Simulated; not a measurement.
# S2Si2Co2, PBE0: a self-consistent calculation at fixed positions

Program: an electronic-structure code (development build), plane waves with its own PAW datasets. The cell is a known structure type with other elements put in, at an estimated volume. It was generated, and needn't be a real material.

## Input

Lengths are in Å, energies in eV and positions fractional. Keys for the starting density, mixing and convergence are left out.

```yaml
crystal:
  lattice:
    - [3.36261876, 0.0, 0.0]
    - [0.0, 3.36261876, 0.0]
    - [0.0, 0.0, 7.64274787]
  atoms:
    - { symbol: S, position: [0.0, 0.5, 0.622] }
    - { symbol: S, position: [0.5, 0.0, 0.378] }
    - { symbol: Si, position: [0.0, 0.0, 0.0] }
    - { symbol: Si, position: [0.5, 0.5, 0.0] }
    - { symbol: Co, position: [0.0, 0.5, 0.2725], spin: 3.0 }
    - { symbol: Co, position: [0.5, 0.0, 0.7275], spin: 3.0 }
kpoints:
  mp_grid: { grid: [5, 5, 3], shift: [0, 0, 0] }
magnetization:
  spin_polarized: true
scf:
  occupations: { method: fermi_dirac }
hamiltonian:
  pseudopotentials: { kind: paw }
  xc: pbe0
basis:
  ecutwfc: 420
```

## Result

- Free energy: -13325.9052 eV per cell, -2220.9842 eV per atom (its zero depends on the PAW datasets)
- Energy extrapolated to zero smearing: -13325.9000 eV per cell
- Valence electrons: 54
- k-points at the start of the run: 12
- Spin: collinear
- Total spin moment of the cell: about 5.0 μB

Electrons near each atom are the smooth valence density's integral over a sphere (radii in Å: S 1.32, Si 1.40, Co 1.39). The spheres may overlap, only waves up to 11 Å⁻¹ are summed, and the values aren't ionic charges. The spin moments are the program's own, from other spheres that don't overlap.

| Atom | Electrons | Spin moment, μB |
|---|---|---|
| S 1 | 5.37 | 0.07 |
| S 2 | 5.37 | 0.07 |
| Si 3 | 3.69 | 0.06 |
| Si 4 | 3.74 | -0.03 |
| Co 5 | 16.32 | 2.42 |
| Co 6 | 16.32 | 2.42 |

Long-wave Fourier components of the smooth valence density, as its integral over the cell times exp(-iG·r), in electrons:

| h k l | d, Å | Re | Im |
|---|---|---|---|
| 0 0 1 | 7.643 | -5.61 | 0.00 |
| 0 0 2 | 3.821 | -22.7 | 0.00 |
| 0 1 0 | 3.363 | -0.04 | 0.00 |
| 1 0 0 | 3.363 | -0.04 | 0.00 |
| 0 1 1 | 3.078 | -0.03 | 21.2 |
| 0 1 -1 | 3.078 | -0.03 | -21.2 |
| 1 0 1 | 3.078 | -0.03 | -21.2 |
| 1 0 -1 | 3.078 | -0.03 | 21.2 |
| 0 0 3 | 2.548 | 13.2 | 0.00 |
| 0 1 2 | 2.524 | 0.01 | -2.59 |
| 0 1 -2 | 2.524 | 0.01 | 2.59 |
| 1 0 2 | 2.524 | 0.01 | 2.59 |
| 1 0 -2 | 2.524 | 0.01 | -2.59 |
| 1 1 0 | 2.378 | -24.1 | 0.00 |

This state isn't known to be the ground state. A hybrid can settle in a wrong state on a partly filled d or f shell, so these values are doubtful.
